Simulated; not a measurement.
# Hg3H9Rb3, PBE: a self-consistent calculation at fixed positions

Program: an electronic-structure code (development build), plane waves with its own PAW datasets. The cell is a known structure type with other elements put in, then strained and with its atoms displaced. It was generated, and needn't be a real material.

## Input

Lengths are in Å, energies in eV and positions fractional. Keys for the starting density, mixing and convergence are left out.

```yaml
crystal:
  lattice:
    - [6.610054, -0.177595, 0.178214]
    - [-3.458829, 5.762105, -0.258085]
    - [0.219315, -0.24012, 8.125346]
  atoms:
    - { symbol: Hg, position: [0.98484, 0.662072, 0.121671] }
    - { symbol: Hg, position: [0.351249, 0.330592, 0.778032] }
    - { symbol: Hg, position: [0.679953, 1.7e-05, 0.430588] }
    - { symbol: H, position: [0.830094, 0.811253, 0.233269] }
    - { symbol: H, position: [0.180858, 0.045902, 0.917189] }
    - { symbol: H, position: [0.941176, 0.144901, 0.594453] }
    - { symbol: H, position: [0.827433, 0.324012, 0.254192] }
    - { symbol: H, position: [0.669081, 0.470618, 0.90531] }
    - { symbol: H, position: [0.513925, 0.185748, 0.585897] }
    - { symbol: H, position: [0.284783, 0.793628, 0.242896] }
    - { symbol: H, position: [0.204772, 0.484302, 0.926926] }
    - { symbol: H, position: [0.523734, 0.727271, 0.589498] }
    - { symbol: Rb, position: [0.33526, 0.328553, 0.301239] }
    - { symbol: Rb, position: [0.674742, 0.993723, 0.973622] }
    - { symbol: Rb, position: [0.006775, 0.671017, 0.623382] }
kpoints:
  mp_grid: { grid: [3, 3, 3], shift: [0.5, 0.0, 0.0] }
magnetization:
  spin_polarized: false
scf:
  occupations: { method: fermi_dirac }
  lower_state_search: "off"
hamiltonian:
  pseudopotentials: { kind: paw }
  xc: pbe
basis:
  ecutwfc: 420
```

## Result

- Free energy: -51381.8980 eV per cell, -3425.4599 eV per atom (its zero depends on the PAW datasets)
- Energy extrapolated to zero smearing: -51381.8533 eV per cell
- Valence electrons: 96
- k-points at the start of the run: 14
- Spin: not polarised

Electrons near each atom are the smooth valence density's integral over a sphere (radii in Å: Hg 1.40, H 0.66, Rb 1.40). The spheres may overlap, only waves up to 11 Å⁻¹ are summed, and the values aren't ionic charges.

| Atom | Electrons |
|---|---|
| Hg 1 | 18.48 |
| Hg 2 | 18.46 |
| Hg 3 | 18.45 |
| H 4 | 0.59 |
| H 5 | 0.57 |
| H 6 | 0.57 |
| H 7 | 0.55 |
| H 8 | 0.56 |
| H 9 | 0.54 |
| H 10 | 0.57 |
| H 11 | 0.55 |
| H 12 | 0.55 |
| Rb 13 | 7.44 |
| Rb 14 | 7.44 |
| Rb 15 | 7.44 |

Long-wave Fourier components of the smooth valence density, as its integral over the cell times exp(-iG·r), in electrons:

| h k l | d, Å | Re | Im |
|---|---|---|---|
| 0 0 1 | 8.106 | -0.33 | -2.91 |
| 1 -1 0 | 5.832 | 2.53 | -1.90 |
| 0 1 0 | 5.660 | 0.23 | -0.46 |
| 1 0 0 | 5.575 | -0.30 | 3.64 |
| 1 -1 1 | 4.912 | 2.85 | 0.53 |
| 0 1 -1 | 4.771 | -30.5 | 13.1 |
| 1 0 1 | 4.627 | 26.1 | -20.2 |
| 1 -1 -1 | 4.574 | 1.75 | -32.4 |
| 1 0 -1 | 4.561 | -3.99 | 3.48 |
| 0 1 1 | 4.521 | 1.53 | -1.33 |
| 0 0 2 | 4.053 | -3.07 | 0.96 |
| 1 -1 2 | 3.452 | -47.2 | 25.2 |
| 0 1 -2 | 3.388 | -1.78 | -2.32 |
| 1 -2 0 | 3.351 | -22.6 | 47.6 |

This state isn't known to be the ground state.
